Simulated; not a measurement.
# BGaH2Sr, a composed functional: a self-consistent calculation at fixed positions

Program: an electronic-structure code (development build), plane waves with its own PAW datasets. The cell is a crystal's, with a point defect. It was generated, and needn't be a real material.

## Input

Lengths are in Å, energies in eV and positions fractional. Keys for the starting density, mixing and convergence are left out.

```yaml
crystal:
  lattice:
    - [2.207874, 3.760365, 0.021041]
    - [-2.016234, 3.649721, -0.021526]
    - [0.04553, -0.0003, 4.62157]
  atoms:
    - { symbol: B, position: [0.339902, 0.325432, 0.464296] }
    - { symbol: Ga, position: [0.653358, 0.680925, 0.531474] }
    - { symbol: H, position: [0.322183, 0.336, 0.109603] }
    - { symbol: H, position: [0.668663, 0.670809, 0.898487] }
    - { symbol: Sr, position: [0.996589, 0.995429, 0.997523] }
kpoints:
  mp_grid: { grid: [5, 5, 4], shift: [0.0, 0.5, 0.0] }
magnetization:
  spin_polarized: false
scf:
  occupations: { method: cold, width: 0.095 }
  lower_state_search: "off"
hamiltonian:
  pseudopotentials: { kind: paw }
  xc: { exchange: { pbe: 0.6, slater: 0.4 }, correlation: vwn5 }
basis:
  ecutwfc: 420
```

## Result

- Free energy: -7492.6242 eV per cell, -1498.5248 eV per atom (its zero depends on the PAW datasets)
- Energy extrapolated to zero smearing: -7492.6242 eV per cell
- Valence electrons: 28
- k-points at the start of the run: 51
- Spin: not polarised

Electrons near each atom are the smooth valence density's integral over a sphere (radii in Å: B 1.15, Ga 1.40, H 0.66, Sr 1.40). The spheres may overlap, only waves up to 11 Å⁻¹ are summed, and the values aren't ionic charges.

| Atom | Electrons |
|---|---|
| B 1 | 2.37 |
| Ga 2 | 12.11 |
| H 3 | 0.64 |
| H 4 | 0.70 |
| Sr 5 | 8.03 |

Long-wave Fourier components of the smooth valence density, as its integral over the cell times exp(-iG·r), in electrons:

| h k l | d, Å | Re | Im |
|---|---|---|---|
| 0 0 1 | 4.621 | -4.74 | 1.74 |
| 1 0 0 | 3.751 | -1.73 | 6.88 |
| 1 1 0 | 3.701 | -1.17 | -6.86 |
| 0 1 0 | 3.586 | -0.22 | 7.66 |
| 1 0 1 | 2.937 | 7.24 | -6.84 |
| 1 1 -1 | 2.890 | 6.39 | 7.32 |
| 1 0 -1 | 2.888 | 12.0 | -5.20 |
| 1 1 1 | 2.888 | 11.3 | 5.96 |
| 0 1 -1 | 2.857 | 10.6 | -6.08 |
| 0 1 1 | 2.809 | 5.35 | -7.11 |
| 0 0 2 | 2.310 | 11.3 | -2.56 |
| 2 1 0 | 2.180 | 11.7 | 0.79 |
| 1 -1 0 | 2.110 | 11.2 | 1.22 |
| 1 2 0 | 2.083 | 11.0 | -0.47 |

This state isn't known to be the ground state.
